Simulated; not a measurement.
# Ni4H4Sn4Ce4, PBE: a self-consistent calculation at fixed positions

Program: an electronic-structure code (development build), plane waves with its own PAW datasets. The cell is strained, with displaced atoms. It was generated, and needn't be a real material.

## Input

Lengths are in Å, energies in eV and positions fractional. Keys for the starting density, mixing and convergence are left out.

```yaml
crystal:
  lattice:
    - [7.258816, 0.014183, -0.011466]
    - [0.01655, 8.44283, -0.009535]
    - [-0.006967, -0.004965, 4.394224]
  atoms:
    - { symbol: Ni, position: [0.797417, 0.910935, 0.21425] }
    - { symbol: Ni, position: [0.189559, 0.0979, 0.712675] }
    - { symbol: Ni, position: [0.716529, 0.408328, 0.726405] }
    - { symbol: Ni, position: [0.288477, 0.58949, 0.240809] }
    - { symbol: H, position: [0.4491, 0.064068, 0.757787] }
    - { symbol: H, position: [0.571584, 0.91747, 0.271593] }
    - { symbol: H, position: [0.047986, 0.555725, 0.269112] }
    - { symbol: H, position: [0.933773, 0.441677, 0.743244] }
    - { symbol: Sn, position: [0.679065, 0.595939, 0.231793] }
    - { symbol: Sn, position: [0.332247, 0.417118, 0.781395] }
    - { symbol: Sn, position: [0.818068, 0.07608, 0.772069] }
    - { symbol: Sn, position: [0.161279, 0.903504, 0.250557] }
    - { symbol: Ce, position: [0.024748, 0.311671, 0.189009] }
    - { symbol: Ce, position: [0.99066, 0.677239, 0.715474] }
    - { symbol: Ce, position: [0.490963, 0.799791, 0.718484] }
    - { symbol: Ce, position: [0.498297, 0.181199, 0.198297] }
kpoints:
  mp_grid: { grid: [3, 2, 4], shift: [0.5, 0.0, 0.0] }
magnetization:
  spin_polarized: false
scf:
  occupations: { method: fermi_dirac }
  lower_state_search: "off"
hamiltonian:
  pseudopotentials: { kind: paw }
  xc: pbe
basis:
  ecutwfc: 420
```

## Result

- Free energy: -73829.1126 eV per cell, -4614.3195 eV per atom (its zero depends on the PAW datasets)
- Energy extrapolated to zero smearing: -73828.6933 eV per cell
- Valence electrons: 180
- k-points at the start of the run: 14
- Spin: not polarised

Electrons near each atom are the smooth valence density's integral over a sphere (radii in Å: Ni 1.38, H 0.66, Sn 1.40, Ce 1.40). The spheres may overlap, only waves up to 11 Å⁻¹ are summed, and the values aren't ionic charges.

| Atom | Electrons |
|---|---|
| Ni 1 | 17.77 |
| Ni 2 | 17.54 |
| Ni 3 | 17.65 |
| Ni 4 | 17.66 |
| H 5 | 0.67 |
| H 6 | 0.69 |
| H 7 | 0.70 |
| H 8 | 0.73 |
| Sn 9 | 12.38 |
| Sn 10 | 12.44 |
| Sn 11 | 12.41 |
| Sn 12 | 12.38 |
| Ce 13 | 9.40 |
| Ce 14 | 9.42 |
| Ce 15 | 9.38 |
| Ce 16 | 9.38 |

Long-wave Fourier components of the smooth valence density, as its integral over the cell times exp(-iG·r), in electrons:

| h k l | d, Å | Re | Im |
|---|---|---|---|
| 0 1 0 | 8.443 | -1.17 | 1.56 |
| 1 0 0 | 7.259 | 3.84 | 0.35 |
| 1 1 0 | 5.515 | 15.4 | 1.89 |
| 1 -1 0 | 5.494 | 19.0 | 2.86 |
| 0 0 1 | 4.394 | 5.06 | 0.24 |
| 0 2 0 | 4.221 | 25.9 | -1.77 |
| 0 1 -1 | 3.901 | -31.4 | -1.22 |
| 0 1 1 | 3.894 | 31.3 | -3.46 |
| 1 0 -1 | 3.764 | 1.67 | 3.57 |
| 1 0 1 | 3.754 | -3.30 | 3.57 |
| 1 2 0 | 3.655 | -19.6 | 3.94 |
| 1 -2 0 | 3.643 | 24.1 | 2.39 |
| 2 0 0 | 3.629 | -44.8 | -1.98 |
| 1 1 -1 | 3.443 | -23.2 | 8.78 |

This state isn't known to be the ground state.
